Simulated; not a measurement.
# Y2Ca2F8, r2SCAN: a self-consistent calculation at fixed positions

Program: an electronic-structure code (development build), plane waves with its own PAW datasets. The cell is a known structure type with other elements put in, at an estimated volume. It was generated, and needn't be a real material.

## Input

Lengths are in Å, energies in eV and positions fractional. Keys for the starting density, mixing and convergence are left out.

```yaml
crystal:
  lattice:
    - [-0.464726, 0.0, 5.029642]
    - [5.326612, 0.0, 0.0]
    - [2.430943, 5.503158, 2.514821]
  atoms:
    - { symbol: "Y", position: [0.121, 0.371, 0.758] }
    - { symbol: "Y", position: [0.879, 0.629, 0.242] }
    - { symbol: Ca, position: [0.638, 0.888, 0.724] }
    - { symbol: Ca, position: [0.362, 0.112, 0.276] }
    - { symbol: F, position: [0.8398, 0.6408, 0.5924] }
    - { symbol: F, position: [0.5678, 0.2668, 0.5924] }
    - { symbol: F, position: [0.1602, 0.3592, 0.4076] }
    - { symbol: F, position: [0.4322, 0.7332, 0.4076] }
    - { symbol: F, position: [0.7243, 0.3983, 0.0634] }
    - { symbol: F, position: [0.2123, 0.0383, 0.0634] }
    - { symbol: F, position: [0.2757, 0.6017, 0.9366] }
    - { symbol: F, position: [0.7877, 0.9617, 0.9366] }
kpoints:
  mp_grid: { grid: [4, 4, 3], shift: [0.0, 0.5, 0.0] }
magnetization:
  spin_polarized: false
scf:
  occupations: { method: gaussian, width: 0.0105 }
  lower_state_search: "off"
hamiltonian:
  pseudopotentials: { kind: paw }
  xc: r2scan
basis:
  ecutwfc: 500
```

## Result

- Free energy: -17859.5235 eV per cell, -1488.2936 eV per atom (its zero depends on the PAW datasets)
- Energy extrapolated to zero smearing: -17859.5234 eV per cell
- Valence electrons: 98
- k-points at the start of the run: 24
- Spin: not polarised

Electrons near each atom are the smooth valence density's integral over a sphere (radii in Å: Y 1.40, Ca 1.40, F 0.96). The spheres may overlap, only waves up to 11 Å⁻¹ are summed, and the values aren't ionic charges.

| Atom | Electrons |
|---|---|
| Y 1 | 9.00 |
| Y 2 | 9.00 |
| Ca 3 | 9.46 |
| Ca 4 | 9.46 |
| F 5 | 6.83 |
| F 6 | 6.83 |
| F 7 | 6.83 |
| F 8 | 6.83 |
| F 9 | 6.85 |
| F 10 | 6.85 |
| F 11 | 6.85 |
| F 12 | 6.85 |

Long-wave Fourier components of the smooth valence density, as its integral over the cell times exp(-iG·r), in electrons:

| h k l | d, Å | Re | Im |
|---|---|---|---|
| 0 0 1 | 5.503 | 0.33 | 0.00 |
| 0 1 0 | 4.778 | -6.19 | 0.00 |
| 0 1 1 | 4.778 | 6.19 | 0.00 |
| 1 0 0 | 4.575 | -2.44 | 0.00 |
| 1 0 1 | 4.575 | -2.44 | 0.00 |
| 1 -1 1 | 3.143 | -18.6 | 0.00 |
| 1 -1 -1 | 3.143 | 18.6 | 0.00 |
| 0 1 2 | 3.017 | -8.75 | 0.00 |
| 0 1 -1 | 3.017 | 8.75 | 0.00 |
| 1 0 2 | 2.964 | 14.4 | 0.00 |
| 1 0 -1 | 2.964 | 14.4 | 0.00 |
| 1 1 0 | 2.949 | -18.9 | 0.00 |
| 1 1 2 | 2.949 | 18.9 | 0.00 |
| 0 0 2 | 2.752 | 3.38 | 0.00 |

This state isn't known to be the ground state.
